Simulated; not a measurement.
# Si4Nb4Ir3, PBE: a self-consistent calculation at fixed positions

Program: an electronic-structure code (development build), plane waves with its own PAW datasets. The cell is a crystal's, with a point defect. It was generated, and needn't be a real material.

## Input

Lengths are in Å, energies in eV and positions fractional. Keys for the starting density, mixing and convergence are left out.

```yaml
crystal:
  lattice:
    - [6.359576, 0.056526, 0.052733]
    - [0.03345, 3.837568, -0.018676]
    - [0.05984, -0.035814, 7.258495]
  atoms:
    - { symbol: Si, position: [0.729817, 0.246723, 0.383375] }
    - { symbol: Si, position: [0.775448, 0.767353, 0.877329] }
    - { symbol: Si, position: [0.173497, 0.257121, 0.130206] }
    - { symbol: Si, position: [0.273459, 0.746082, 0.630914] }
    - { symbol: Nb, position: [0.989639, 0.275591, 0.674277] }
    - { symbol: Nb, position: [0.507836, 0.777064, 0.175768] }
    - { symbol: Nb, position: [0.471611, 0.320225, 0.82944] }
    - { symbol: Nb, position: [0.024963, 0.71176, 0.338473] }
    - { symbol: Ir, position: [0.364194, 0.276407, 0.44512] }
    - { symbol: Ir, position: [0.149952, 0.751353, 0.937416] }
    - { symbol: Ir, position: [0.634921, 0.758553, 0.590357] }
kpoints:
  mp_grid: { grid: [3, 5, 3], shift: [0.0, 0.5, 0.0] }
magnetization:
  spin_polarized: false
scf:
  occupations: { method: gaussian, width: 0.0795 }
hamiltonian:
  pseudopotentials: { kind: paw }
  xc: pbe
basis:
  ecutwfc: 420
```

## Result

- Free energy: -56564.1379 eV per cell, -5142.1944 eV per atom (its zero depends on the PAW datasets)
- Energy extrapolated to zero smearing: -56564.1268 eV per cell
- Valence electrons: 119
- k-points at the start of the run: 23
- Spin: not polarised

Electrons near each atom are the smooth valence density's integral over a sphere (radii in Å: Si 1.40, Nb 1.40, Ir 1.40). The spheres may overlap, only waves up to 11 Å⁻¹ are summed, and the values aren't ionic charges.

| Atom | Electrons |
|---|---|
| Si 1 | 3.88 |
| Si 2 | 3.86 |
| Si 3 | 3.90 |
| Si 4 | 4.52 |
| Nb 5 | 11.36 |
| Nb 6 | 11.21 |
| Nb 7 | 11.41 |
| Nb 8 | 11.40 |
| Ir 9 | 16.38 |
| Ir 10 | 16.40 |
| Ir 11 | 16.45 |

Long-wave Fourier components of the smooth valence density, as its integral over the cell times exp(-iG·r), in electrons:

| h k l | d, Å | Re | Im |
|---|---|---|---|
| 0 0 1 | 7.258 | -13.9 | 9.35 |
| 1 0 0 | 6.358 | -9.80 | -14.3 |
| 1 0 1 | 4.822 | 1.77 | -7.76 |
| 1 0 -1 | 4.743 | 10.8 | -10.4 |
| 0 1 0 | 3.837 | -6.86 | 12.8 |
| 0 0 2 | 3.629 | 4.68 | 6.02 |
| 0 1 -1 | 3.406 | -5.77 | 13.5 |
| 0 1 1 | 3.378 | 9.61 | 8.42 |
| 1 1 0 | 3.311 | -7.40 | 7.76 |
| 1 -1 0 | 3.260 | 6.80 | -2.04 |
| 2 0 0 | 3.179 | 17.5 | -10.1 |
| 1 0 2 | 3.174 | 13.0 | -1.40 |
| 1 0 -2 | 3.129 | -19.0 | -13.8 |
| 1 1 1 | 3.013 | 21.4 | 6.68 |

This state isn't known to be the ground state.
